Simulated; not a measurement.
# Br6Au2Rb2, r2SCAN0: a self-consistent calculation at fixed positions

Program: an electronic-structure code (development build), plane waves with its own PAW datasets. The cell matches entry 1510367 of the Crystallography Open Database, at 1.008 times its volume per atom.

## Input

Lengths are in Å, energies in eV and positions fractional. Keys for the starting density, mixing and convergence are left out.

```yaml
crystal:
  lattice:
    - [0.0, 7.261378, 0.0]
    - [3.175517, -3.630689, 5.511439]
    - [5.366101, 3.630689, -5.511439]
  atoms:
    - { symbol: Br, position: [0.2923, 0.2137, 0.6291] }
    - { symbol: Br, position: [0.7077, 0.7863, 0.3709] }
    - { symbol: Au, position: [0.0, 0.0, 0.0] }
    - { symbol: Rb, position: [0.7662, 0.278, 0.7456] }
    - { symbol: Rb, position: [0.2338, 0.722, 0.2544] }
    - { symbol: Au, position: [0.5, 0.5, 0.5] }
    - { symbol: Br, position: [0.2797, 0.2502, 0.1638] }
    - { symbol: Br, position: [0.1933, 0.7498, 0.8362] }
    - { symbol: Br, position: [0.7203, 0.7498, 0.8362] }
    - { symbol: Br, position: [0.8067, 0.2502, 0.1638] }
kpoints:
  mp_grid: { grid: [2, 2, 1], shift: [0, 0, 0] }
magnetization:
  spin_polarized: false
scf:
  occupations: { method: fermi_dirac }
hamiltonian:
  pseudopotentials: { kind: paw }
  xc: r2scan0
basis:
  ecutwfc: 500
```

## Result

The hybrid ran on the mesh above. Its free energy and density were then corrected to a 3×3×3 mesh, by adding the change that an r2SCAN run showed between the two meshes.

- Free energy: -49640.0284 eV per cell, -4964.0028 eV per atom (its zero depends on the PAW datasets)
- Valence electrons: 98
- k-points at the start of the run: 4
- Spin: not polarised

Electrons near each atom are the smooth valence density's integral over a sphere (radii in Å: Br 1.40, Au 1.40, Rb 1.40). The spheres may overlap, only waves up to 11 Å⁻¹ are summed, and the values aren't ionic charges.

| Atom | Electrons |
|---|---|
| Br 1 | 6.26 |
| Br 2 | 6.26 |
| Au 3 | 17.93 |
| Rb 4 | 7.44 |
| Rb 5 | 7.44 |
| Au 6 | 18.04 |
| Br 7 | 6.12 |
| Br 8 | 6.12 |
| Br 9 | 6.12 |
| Br 10 | 6.12 |

Long-wave Fourier components of the smooth valence density, as its integral over the cell times exp(-iG·r), in electrons:

| h k l | d, Å | Re | Im |
|---|---|---|---|
| 0 0 1 | 7.401 | 3.63 | 0.00 |
| 1 -1 1 | 6.064 | 0.14 | 0.00 |
| 1 0 0 | 6.064 | 0.14 | 0.00 |
| 0 1 -1 | 5.511 | 28.2 | 0.00 |
| 1 0 1 | 5.487 | 28.9 | 0.00 |
| 1 -1 0 | 5.487 | 28.9 | 0.00 |
| 0 1 1 | 4.189 | 30.0 | 0.00 |
| 1 0 -1 | 4.163 | 36.9 | 0.00 |
| 1 -1 2 | 4.163 | 36.9 | 0.00 |
| 0 0 2 | 3.700 | 9.13 | 0.00 |
| 1 -2 1 | 3.662 | 28.6 | 0.00 |
| 1 1 0 | 3.662 | 28.6 | 0.00 |
| 0 1 -2 | 3.636 | 23.1 | 0.00 |
| 1 0 2 | 3.634 | -8.95 | 0.00 |

This state isn't known to be the ground state.
